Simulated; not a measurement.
# Ru2LiO6Ag3, r2SCAN: a self-consistent calculation at fixed positions

Program: an electronic-structure code (development build), plane waves with its own PAW datasets. The cell is strained, with displaced atoms. It was generated, and needn't be a real material.

## Input

Lengths are in Å, energies in eV and positions fractional. Keys for the starting density, mixing and convergence are left out.

```yaml
crystal:
  lattice:
    - [2.675594, 4.5759, 0.004624]
    - [2.529978, -4.49168, -0.093897]
    - [1.868329, -0.040013, -6.478838]
  atoms:
    - { symbol: Ru, position: [0.336875, 0.697031, 0.980637] }
    - { symbol: Ru, position: [0.68375, 0.369554, 0.99911] }
    - { symbol: Li, position: [0.02126, 0.03637, 0.012312] }
    - { symbol: O, position: [0.417202, 0.396212, 0.827586] }
    - { symbol: O, position: [0.628834, 0.640122, 0.162756] }
    - { symbol: O, position: [0.72485, 0.086, 0.84551] }
    - { symbol: O, position: [0.893364, 0.242546, 0.174583] }
    - { symbol: O, position: [0.269021, 0.959886, 0.162897] }
    - { symbol: O, position: [0.058514, 0.690754, 0.83735] }
    - { symbol: Ag, position: [0.791692, 0.146177, 0.496613] }
    - { symbol: Ag, position: [0.179148, 0.855977, 0.510538] }
    - { symbol: Ag, position: [0.480306, 0.506364, 0.523663] }
kpoints:
  mp_grid: { grid: [4, 4, 3], shift: [0.5, 0.5, 0.5] }
magnetization:
  spin_polarized: false
scf:
  occupations: { method: fermi_dirac }
  lower_state_search: "off"
hamiltonian:
  pseudopotentials: { kind: paw }
  xc: r2scan
basis:
  ecutwfc: 500
```

## Result

- Free energy: -38203.1456 eV per cell, -3183.5955 eV per atom (its zero depends on the PAW datasets)
- Energy extrapolated to zero smearing: -38202.9964 eV per cell
- Valence electrons: 128
- k-points at the start of the run: 24
- Spin: not polarised

Electrons near each atom are the smooth valence density's integral over a sphere (radii in Å: Ru 1.40, Li 1.40, O 0.95, Ag 1.40). The spheres may overlap, only waves up to 11 Å⁻¹ are summed, and the values aren't ionic charges.

| Atom | Electrons |
|---|---|
| Ru 1 | 15.40 |
| Ru 2 | 15.81 |
| Li 3 | 3.87 |
| O 4 | 5.72 |
| O 5 | 5.61 |
| O 6 | 5.69 |
| O 7 | 5.66 |
| O 8 | 5.63 |
| O 9 | 5.82 |
| Ag 10 | 18.05 |
| Ag 11 | 18.03 |
| Ag 12 | 18.13 |

Long-wave Fourier components of the smooth valence density, as the integral over the cell of the density times exp(-iG·r), in electrons:

| h k l | d, Å | Re | Im |
|---|---|---|---|
| 0 0 1 | 6.445 | -3.47 | 4.56 |
| 1 -1 0 | 4.531 | -12.9 | -1.47 |
| 1 0 0 | 4.431 | -14.4 | 2.03 |
| 0 1 0 | 4.294 | -6.04 | 1.67 |
| 1 0 1 | 4.172 | -0.71 | -0.69 |
| 0 1 1 | 4.109 | -14.3 | -4.30 |
| 1 -1 -1 | 3.746 | -9.36 | -2.36 |
| 1 -1 1 | 3.668 | -8.75 | -3.18 |
| 1 0 -1 | 3.286 | -7.28 | 5.52 |
| 0 0 2 | 3.222 | 47.3 | -2.67 |
| 0 1 -1 | 3.204 | -9.34 | 6.26 |
| 1 0 2 | 2.987 | -10.2 | 0.91 |
| 0 1 2 | 2.983 | -2.84 | 2.20 |
| 1 -1 -2 | 2.654 | -4.98 | 6.10 |

This state isn't known to be the ground state.
